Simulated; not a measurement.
# ThS, PBEsol: a self-consistent calculation at fixed positions

Program: an electronic-structure code (development build), plane waves with its own PAW datasets. The cell is a known structure type with other elements put in, at an estimated volume. It was generated, and needn't be a real material.

## Input

Lengths are in Å, energies in eV and positions fractional. Keys for the starting density, mixing and convergence are left out.

```yaml
crystal:
  lattice:
    - [0.0, 2.85302, 2.85302]
    - [2.85302, 0.0, 2.85302]
    - [2.85302, 2.85302, 0.0]
  atoms:
    - { symbol: Th, position: [0.0, 0.0, 0.0] }
    - { symbol: S, position: [0.5, 0.5, 0.5] }
kpoints:
  mp_grid: { grid: [6, 6, 6], shift: [0.0, 0.0, 0.0] }
magnetization:
  spin_polarized: false
scf:
  occupations: { method: fermi_dirac }
  lower_state_search: "off"
hamiltonian:
  pseudopotentials: { kind: paw }
  xc: pbesol
basis:
  ecutwfc: 420
```

## Result

- Free energy: -13944.9081 eV per cell, -6972.4540 eV per atom (its zero depends on the PAW datasets)
- Energy extrapolated to zero smearing: -13944.8739 eV per cell
- Valence electrons: 18
- k-points at the start of the run: 16
- Spin: not polarised

Electrons near each atom are the smooth valence density's integral over a sphere (radii in Å: Th 1.40, S 1.32). The spheres may overlap, only waves up to 11 Å⁻¹ are summed, and the values aren't ionic charges.

| Atom | Electrons |
|---|---|
| Th 1 | 8.63 |
| S 2 | 5.56 |

Long-wave Fourier components of the smooth valence density, as its integral over the cell times exp(-iG·r), in electrons:

| h k l | d, Å | Re | Im |
|---|---|---|---|
| 0 0 1 | 3.294 | 1.53 | 0.00 |
| 0 1 0 | 3.294 | 1.53 | 0.00 |
| 1 0 0 | 3.294 | 1.53 | 0.00 |
| 1 1 1 | 3.294 | 1.53 | 0.00 |
| 0 1 1 | 2.853 | 5.79 | 0.00 |
| 1 0 1 | 2.853 | 5.79 | 0.00 |
| 1 1 0 | 2.853 | 5.79 | 0.00 |
| 0 1 -1 | 2.017 | 1.95 | 0.00 |
| 1 0 -1 | 2.017 | 1.95 | 0.00 |
| 1 1 2 | 2.017 | 1.95 | 0.00 |
| 1 2 1 | 2.017 | 1.95 | 0.00 |
| 1 -1 0 | 2.017 | 1.95 | 0.00 |
| 2 1 1 | 2.017 | 1.95 | 0.00 |
| 0 1 2 | 1.720 | 0.06 | 0.00 |

This state isn't known to be the ground state.
